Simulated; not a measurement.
# Ba2Ti2O6, r2SCAN +U: a self-consistent calculation at fixed positions

Program: an electronic-structure code (development build), plane waves with its own PAW datasets. The cell matches entry 9016152 of the Crystallography Open Database, at 0.987 times its volume per atom.

## Input

Lengths are in Å, energies in eV and positions fractional. Keys for the starting density, mixing and convergence are left out.

```yaml
crystal:
  lattice:
    - [3.9981585, 0.01131069, 3.98678807]
    - [0.01134056, 3.98679803, 0.0]
    - [3.97547738, -0.01131069, -3.98678807]
  atoms:
    - { symbol: Ba, position: [0.0, 0.0, 0.0] }
    - { symbol: Ba, position: [0.5, 0.0, 0.5] }
    - { symbol: Ti, position: [0.4845, 0.4845, 0.0] }
    - { symbol: Ti, position: [0.9845, 0.4845, 0.5] }
    - { symbol: O, position: [0.26305, 0.5086, 0.24555] }
    - { symbol: O, position: [0.76305, 0.5086, 0.74555] }
    - { symbol: O, position: [0.26305, 0.5086, 0.75445] }
    - { symbol: O, position: [0.76305, 0.5086, 0.25445] }
    - { symbol: O, position: [0.0086, 0.0175, 0.5] }
    - { symbol: O, position: [0.5086, 0.0175, 0.0] }
kpoints:
  mp_grid: { grid: [3, 5, 3], shift: [0.5, 0.5, 0.5] }
magnetization:
  spin_polarized: true
scf:
  occupations: { method: fermi_dirac }
hamiltonian:
  pseudopotentials: { kind: paw }
  xc: r2scan
  hubbard:
    projectors: all-electron-ortho-atomic
    sites: [{ species: Ti, l: d, u_eff: 4.6 }]
basis:
  ecutwfc: 500
```

## Result

- Free energy: -20359.7737 eV per cell, -2035.9774 eV per atom (its zero depends on the PAW datasets)
- Energy extrapolated to zero smearing: -20359.7737 eV per cell
- Valence electrons: 80
- k-points at the start of the run: 16
- Spin: collinear, with every site's spin moment under 0.01 μB

Electrons near each atom are the smooth valence density's integral over a sphere (radii in Å: Ba 1.40, Ti 1.40, O 0.95). The spheres may overlap, only waves up to 11 Å⁻¹ are summed, and the values aren't ionic charges.

| Atom | Electrons |
|---|---|
| Ba 1 | 7.45 |
| Ba 2 | 7.45 |
| Ti 3 | 11.86 |
| Ti 4 | 11.86 |
| O 5 | 5.79 |
| O 6 | 5.79 |
| O 7 | 5.79 |
| O 8 | 5.79 |
| O 9 | 5.79 |
| O 10 | 5.79 |

Long-wave Fourier components of the smooth valence density, as its integral over the cell times exp(-iG·r), in electrons:

| h k l | d, Å | Re | Im |
|---|---|---|---|
| 1 0 -1 | 3.987 | -16.9 | -1.72 |
| 1 0 1 | 3.987 | -16.9 | -1.72 |
| 0 1 0 | 3.987 | -16.9 | -1.72 |
| 2 0 0 | 2.823 | 10.7 | 4.63 |
| 1 1 1 | 2.823 | 10.7 | 4.63 |
| 1 1 -1 | 2.823 | 10.7 | 4.63 |
| 0 0 2 | 2.815 | 10.7 | 0.00 |
| 1 -1 1 | 2.815 | 10.7 | 0.00 |
| 1 -1 -1 | 2.815 | 10.7 | 0.00 |
| 2 1 0 | 2.308 | 14.3 | -8.13 |
| 0 1 2 | 2.300 | 14.3 | -2.72 |
| 0 1 -2 | 2.300 | 14.3 | -2.72 |
| 2 -1 0 | 2.300 | 14.3 | -2.72 |
| 2 0 -2 | 1.993 | 29.2 | -0.88 |

This state isn't known to be the ground state.
